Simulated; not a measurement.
# F6MoAgCs2, r2SCAN: a self-consistent calculation at fixed positions

Program: an electronic-structure code (development build), plane waves with its own PAW datasets. The cell is a known structure type with other elements put in, at an estimated volume. It was generated, and needn't be a real material.

## Input

Lengths are in Å, energies in eV and positions fractional. Keys for the starting density, mixing and convergence are left out.

```yaml
crystal:
  lattice:
    - [0.0, 4.43285054, 4.43285054]
    - [4.43285054, 0.0, 4.43285054]
    - [4.43285054, 4.43285054, 0.0]
  atoms:
    - { symbol: F, position: [0.77, 0.23, 0.23] }
    - { symbol: F, position: [0.23, 0.77, 0.23] }
    - { symbol: F, position: [0.23, 0.77, 0.77] }
    - { symbol: F, position: [0.77, 0.23, 0.77] }
    - { symbol: F, position: [0.23, 0.23, 0.77] }
    - { symbol: F, position: [0.77, 0.77, 0.23] }
    - { symbol: Mo, position: [0.5, 0.5, 0.5] }
    - { symbol: Ag, position: [0.0, 0.0, 0.0] }
    - { symbol: Cs, position: [0.25, 0.25, 0.25] }
    - { symbol: Cs, position: [0.75, 0.75, 0.75] }
kpoints:
  mp_grid: { grid: [4, 4, 4], shift: [0.0, 0.0, 0.0] }
magnetization:
  spin_polarized: false
scf:
  occupations: { method: fermi_dirac, width: 0.0552 }
  lower_state_search: "off"
hamiltonian:
  pseudopotentials: { kind: paw }
  xc: r2scan
basis:
  ecutwfc: 500
```

## Result

- Free energy: -28802.6147 eV per cell, -2880.2615 eV per atom (its zero depends on the PAW datasets)
- Energy extrapolated to zero smearing: -28802.4906 eV per cell
- Valence electrons: 93
- k-points at the start of the run: 8
- Spin: not polarised

Electrons near each atom are the smooth valence density's integral over a sphere (radii in Å: F 0.96, Mo 1.40, Ag 1.40, Cs 1.40). The spheres may overlap, only waves up to 11 Å⁻¹ are summed, and the values aren't ionic charges.

| Atom | Electrons |
|---|---|
| F 1 | 6.72 |
| F 2 | 6.72 |
| F 3 | 6.72 |
| F 4 | 6.72 |
| F 5 | 6.72 |
| F 6 | 6.72 |
| Mo 7 | 11.97 |
| Ag 8 | 18.59 |
| Cs 9 | 6.70 |
| Cs 10 | 6.70 |

Long-wave Fourier components of the smooth valence density, as its integral over the cell times exp(-iG·r), in electrons:

| h k l | d, Å | Re | Im |
|---|---|---|---|
| 0 0 1 | 5.119 | 10.2 | 0.00 |
| 0 1 0 | 5.119 | 10.2 | 0.00 |
| 1 0 0 | 5.119 | 10.2 | 0.00 |
| 1 1 1 | 5.119 | 10.2 | 0.00 |
| 0 1 1 | 4.433 | 28.2 | 0.00 |
| 1 0 1 | 4.433 | 28.2 | 0.00 |
| 1 1 0 | 4.433 | 28.2 | 0.00 |
| 0 1 -1 | 3.135 | 16.9 | 0.00 |
| 1 0 -1 | 3.135 | 16.9 | 0.00 |
| 1 1 2 | 3.135 | 16.9 | 0.00 |
| 1 2 1 | 3.135 | 16.9 | 0.00 |
| 1 -1 0 | 3.135 | 16.9 | 0.00 |
| 2 1 1 | 3.135 | 16.9 | 0.00 |
| 0 1 2 | 2.673 | 3.59 | 0.00 |

This state isn't known to be the ground state.
